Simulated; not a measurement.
# Tm2In2, PBE: a self-consistent calculation at fixed positions

Program: an electronic-structure code (development build), plane waves with its own PAW datasets. The cell matches entry 2310953 of the Crystallography Open Database, at 1.047 times its volume per atom.

## Input

Lengths are in Å, energies in eV and positions fractional. Keys for the starting density, mixing and convergence are left out.

```yaml
crystal:
  lattice:
    - [3.79676518, 0.0, 0.0]
    - [0.0, 3.79676518, 0.0]
    - [0.0, 0.0, 7.59353036]
  atoms:
    - { symbol: Tm, position: [0.5, 0.5, 0.25], spin: 2.0 }
    - { symbol: Tm, position: [0.5, 0.5, 0.75], spin: -2.0 }
    - { symbol: In, position: [0.0, 0.0, 0.0] }
    - { symbol: In, position: [0.0, 0.0, 0.5] }
kpoints:
  mp_grid: { grid: [5, 5, 3], shift: [0.0, 0.0, 0.0] }
magnetization:
  spin_polarized: true
scf:
  occupations: { method: fermi_dirac }
hamiltonian:
  pseudopotentials: { kind: paw }
  xc: pbe
basis:
  ecutwfc: 420
```

## Result

- Free energy: -37020.9302 eV per cell, -9255.2326 eV per atom (its zero depends on the PAW datasets)
- Energy extrapolated to zero smearing: -37020.6862 eV per cell
- Valence electrons: 72
- k-points at the start of the run: 38 (the crystal's symmetry wasn't imposed)
- Spin: collinear
- Total spin moment of the cell: about 0.0 μB

Electrons near each atom are the smooth valence density's integral over a sphere (radii in Å: Tm 1.40, In 1.40). The spheres may overlap, only waves up to 11 Å⁻¹ are summed, and the values aren't ionic charges. The spin moments are the program's own, from other spheres that don't overlap.

| Atom | Electrons | Spin moment, μB |
|---|---|---|
| Tm 1 | 20.83 | 1.28 |
| Tm 2 | 20.83 | -1.28 |
| In 3 | 11.53 | 0.00 |
| In 4 | 11.53 | 0.00 |

Long-wave Fourier components of the smooth valence density, as its integral over the cell times exp(-iG·r), in electrons:

| h k l | d, Å | Re | Im |
|---|---|---|---|
| 0 0 2 | 3.797 | -17.2 | 0.00 |
| 0 1 0 | 3.797 | -17.2 | 0.00 |
| 1 0 0 | 3.797 | -17.2 | 0.00 |
| 0 1 2 | 2.685 | 43.0 | 0.00 |
| 0 1 -2 | 2.685 | 43.0 | 0.00 |
| 1 0 2 | 2.685 | 43.0 | 0.00 |
| 1 0 -2 | 2.685 | 43.0 | 0.00 |
| 1 1 0 | 2.685 | 43.0 | 0.00 |
| 1 -1 0 | 2.685 | 43.0 | 0.00 |
| 1 1 2 | 2.192 | -14.9 | 0.00 |
| 1 1 -2 | 2.192 | -14.9 | 0.00 |
| 1 -1 2 | 2.192 | -14.9 | 0.00 |
| 1 -1 -2 | 2.192 | -14.9 | 0.00 |
| 0 0 4 | 1.898 | 30.9 | 0.00 |

This state isn't known to be the ground state. An open f shell has many self-consistent states, and a run often ends in a higher one.
